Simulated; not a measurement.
# Ce2Pd6B2, PBE: a self-consistent calculation at fixed positions

Program: an electronic-structure code (development build), plane waves with its own PAW datasets. The cell matches entry 1511029 of the Crystallography Open Database, at 1.049 times its volume per atom.

## Input

Lengths are in Å, energies in eV and positions fractional. Keys for the starting density, mixing and convergence are left out.

```yaml
crystal:
  lattice:
    - [8.54562522, 0.0, 0.0]
    - [0.0, 4.27281261, 0.0]
    - [0.0, 0.0, 4.27281261]
  atoms:
    - { symbol: Ce, position: [0.0, 0.0, 0.0], spin: 1.0 }
    - { symbol: Ce, position: [0.5, 0.0, 0.0], spin: -1.0 }
    - { symbol: Pd, position: [0.0, 0.5, 0.5], spin: 1.0 }
    - { symbol: Pd, position: [0.5, 0.5, 0.5], spin: -1.0 }
    - { symbol: Pd, position: [0.25, 0.0, 0.5], spin: 1.0 }
    - { symbol: Pd, position: [0.75, 0.0, 0.5], spin: -1.0 }
    - { symbol: Pd, position: [0.25, 0.5, 0.0], spin: 1.0 }
    - { symbol: Pd, position: [0.75, 0.5, 0.0], spin: -1.0 }
    - { symbol: B, position: [0.25, 0.5, 0.5] }
    - { symbol: B, position: [0.75, 0.5, 0.5] }
kpoints:
  mp_grid: { grid: [2, 4, 4], shift: [0.0, 0.0, 0.0] }
magnetization:
  spin_polarized: true
scf:
  occupations: { method: fermi_dirac }
hamiltonian:
  pseudopotentials: { kind: paw }
  xc: pbe
basis:
  ecutwfc: 420
```

## Result

- Free energy: -55304.8999 eV per cell, -5530.4900 eV per atom (its zero depends on the PAW datasets)
- Energy extrapolated to zero smearing: -55304.6554 eV per cell
- Valence electrons: 138
- k-points at the start of the run: 12
- Spin: collinear
- Total spin moment of the cell: about 0.0 μB

Electrons near each atom are the smooth valence density's integral over a sphere (radii in Å: Ce 1.40, Pd 1.40, B 1.15). The spheres may overlap, only waves up to 11 Å⁻¹ are summed, and the values aren't ionic charges. The spin moments are the program's own, from other spheres that don't overlap.

| Atom | Electrons | Spin moment, μB |
|---|---|---|
| Ce 1 | 9.41 | 0.70 |
| Ce 2 | 9.41 | -0.70 |
| Pd 3 | 17.56 | 0.01 |
| Pd 4 | 17.56 | -0.01 |
| Pd 5 | 17.56 | 0.00 |
| Pd 6 | 17.56 | 0.00 |
| Pd 7 | 17.56 | 0.00 |
| Pd 8 | 17.56 | 0.00 |
| B 9 | 3.16 | 0.00 |
| B 10 | 3.16 | 0.00 |

Long-wave Fourier components of the smooth valence density, as its integral over the cell times exp(-iG·r), in electrons:

| h k l | d, Å | Re | Im |
|---|---|---|---|
| 0 0 1 | 4.273 | -18.4 | 0.00 |
| 0 1 0 | 4.273 | -18.4 | 0.00 |
| 2 0 0 | 4.273 | -18.4 | 0.00 |
| 0 1 1 | 3.021 | -11.5 | 0.00 |
| 0 1 -1 | 3.021 | -11.5 | 0.00 |
| 2 0 1 | 3.021 | -11.5 | 0.00 |
| 2 0 -1 | 3.021 | -11.5 | 0.00 |
| 2 1 0 | 3.021 | -11.5 | 0.00 |
| 2 -1 0 | 3.021 | -11.5 | 0.00 |
| 2 1 1 | 2.467 | 62.3 | 0.00 |
| 2 1 -1 | 2.467 | 62.3 | 0.00 |
| 2 -1 1 | 2.467 | 62.3 | 0.00 |
| 2 -1 -1 | 2.467 | 62.3 | 0.00 |
| 0 0 2 | 2.136 | 53.8 | 0.00 |

This state isn't known to be the ground state. An open f shell has many self-consistent states, and a run often ends in a higher one.
